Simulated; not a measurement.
# H2I2Cl2, PBE: a self-consistent calculation at fixed positions

Program: an electronic-structure code (development build), plane waves with its own PAW datasets. The cell is a known structure type with other elements put in, then strained and with its atoms displaced. It was generated, and needn't be a real material.

## Input

Lengths are in Å, energies in eV and positions fractional. Keys for the starting density, mixing and convergence are left out.

```yaml
crystal:
  lattice:
    - [2.030102, 3.467358, 0.023892]
    - [-1.949505, 3.420825, 0.053344]
    - [-2.048418, 1.233842, 9.680635]
  atoms:
    - { symbol: H, position: [0.207648, 0.600734, 0.572485] }
    - { symbol: H, position: [0.821966, 0.397241, 0.418766] }
    - { symbol: I, position: [0.428905, 0.199079, 0.149238] }
    - { symbol: I, position: [0.612234, 0.786468, 0.840323] }
    - { symbol: Cl, position: [0.10458, 0.732678, 0.354013] }
    - { symbol: Cl, position: [0.914028, 0.229542, 0.646337] }
kpoints:
  mp_grid: { grid: [5, 5, 2], shift: [0.5, 0.5, 0.5] }
magnetization:
  spin_polarized: false
scf:
  occupations: { method: fermi_dirac, width: 0.0445 }
  lower_state_search: "off"
hamiltonian:
  pseudopotentials: { kind: paw }
  xc: pbe
basis:
  ecutwfc: 420
```

## Result

- Free energy: -17211.6855 eV per cell, -2868.6142 eV per atom (its zero depends on the PAW datasets)
- Energy extrapolated to zero smearing: -17211.6599 eV per cell
- Valence electrons: 50
- k-points at the start of the run: 25
- Spin: not polarised

Electrons near each atom are the smooth valence density's integral over a sphere (radii in Å: H 0.66, I 1.40, Cl 1.28). The spheres may overlap, only waves up to 11 Å⁻¹ are summed, and the values aren't ionic charges.

| Atom | Electrons |
|---|---|
| H 1 | 0.40 |
| H 2 | 0.40 |
| I 3 | 14.91 |
| I 4 | 14.91 |
| Cl 5 | 6.03 |
| Cl 6 | 6.04 |

Long-wave Fourier components of the smooth valence density, as its integral over the cell times exp(-iG·r), in electrons:

| h k l | d, Å | Re | Im |
|---|---|---|---|
| 0 0 1 | 9.650 | 8.51 | 0.56 |
| 0 0 2 | 4.825 | -11.6 | -0.60 |
| 1 0 0 | 3.455 | -11.5 | 1.98 |
| 1 1 0 | 3.409 | -11.7 | 1.64 |
| 0 1 1 | 3.396 | -7.34 | -0.36 |
| 1 0 -1 | 3.386 | -1.89 | 0.21 |
| 1 1 1 | 3.367 | 4.22 | 0.06 |
| 0 1 0 | 3.301 | 4.99 | 0.25 |
| 0 0 3 | 3.217 | -13.9 | -2.06 |
| 1 0 1 | 3.135 | -26.0 | 2.27 |
| 0 1 2 | 3.114 | -27.4 | -3.08 |
| 1 1 -1 | 3.082 | -26.6 | 1.84 |
| 1 1 2 | 2.989 | 12.3 | -0.73 |
| 1 0 -2 | 2.986 | 11.8 | -2.99 |

This state isn't known to be the ground state.
